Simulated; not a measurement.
# Se4Cm2, PBEsol: a self-consistent calculation at fixed positions

Program: an electronic-structure code (development build), plane waves with its own PAW datasets. The cell is strained, with displaced atoms. It was generated, and needn't be a real material.

## Input

Lengths are in Å, energies in eV and positions fractional. Keys for the starting density, mixing and convergence are left out.

```yaml
crystal:
  lattice:
    - [3.981443, 0.002531, 0.055794]
    - [0.002531, 4.1836, 0.044254]
    - [0.114, 0.09042, 8.333842]
  atoms:
    - { symbol: Se, position: [0.996047, 0.948733, 0.000958] }
    - { symbol: Se, position: [0.534455, 0.467783, 0.005385] }
    - { symbol: Se, position: [0.503919, 0.983096, 0.637998] }
    - { symbol: Se, position: [0.984506, 0.476779, 0.344493] }
    - { symbol: Cm, position: [0.498203, 0.049752, 0.250925], spin: 7, spin_axis: [-0.20284, 0.97618, 0.077] }
    - { symbol: Cm, position: [0.038503, 0.531609, 0.726092], spin: 7, spin_axis: [0.01258, -0.1387, 0.99025] }
kpoints:
  mp_grid: { grid: [5, 4, 2], shift: [0.0, 0.5, 0.5] }
magnetization:
  noncollinear: true
  spin_orbit: false
scf:
  occupations: { method: fermi_dirac }
hamiltonian:
  pseudopotentials: { kind: paw }
  xc: pbesol
basis:
  ecutwfc: 420
```

## Result

- Free energy: -53692.8000 eV per cell, -8948.8000 eV per atom (its zero depends on the PAW datasets)
- Energy extrapolated to zero smearing: -53692.7809 eV per cell
- Valence electrons: 100
- k-points at the start of the run: 20
- Spin: spinor wavefunctions
- Total spin moment of the cell: about (-1.9, 8.3, 10.9) μB

Electrons near each atom are the smooth valence density's integral over a sphere (radii in Å: Se 1.40, Cm 1.40). The spheres may overlap, only waves up to 11 Å⁻¹ are summed, and the values aren't ionic charges. The spin moments are the program's own, under a smooth weight round each atom that overlaps its neighbours', so an atom can show some of a neighbour's spin and they needn't add up to the total.

| Atom | Electrons | Spin moment (x, y, z), μB |
|---|---|---|
| Se 1 | 15.02 | 0.00, 0.01, 0.01 |
| Se 2 | 15.05 | 0.00, 0.01, 0.01 |
| Se 3 | 15.11 | 0.00, 0.01, 0.01 |
| Se 4 | 15.12 | 0.00, 0.01, 0.01 |
| Cm 5 | 15.46 | -0.83, 3.63, 4.77 |
| Cm 6 | 15.36 | -0.84, 3.68, 4.79 |

Long-wave Fourier components of the smooth valence density, as its integral over the cell times exp(-iG·r), in electrons:

| h k l | d, Å | Re | Im |
|---|---|---|---|
| 0 0 1 | 8.330 | 9.36 | -1.81 |
| 0 1 0 | 4.183 | -0.65 | -0.43 |
| 0 0 2 | 4.165 | -5.70 | -5.34 |
| 1 0 0 | 3.980 | -0.15 | 1.51 |
| 0 1 1 | 3.771 | -8.33 | -1.18 |
| 0 1 -1 | 3.706 | 8.56 | 3.53 |
| 1 0 1 | 3.631 | 3.20 | 5.59 |
| 1 0 -1 | 3.553 | -3.56 | -0.59 |
| 0 1 2 | 2.983 | 4.90 | -14.5 |
| 0 1 -2 | 2.920 | -1.26 | 19.8 |
| 1 0 2 | 2.918 | -2.53 | 22.7 |
| 1 1 0 | 2.885 | -17.4 | 6.66 |
| 1 -1 0 | 2.882 | -19.2 | -8.04 |
| 1 0 -2 | 2.839 | -0.09 | -13.7 |

This state isn't known to be the ground state. An open f shell has many self-consistent states, and a run often ends in a higher one.
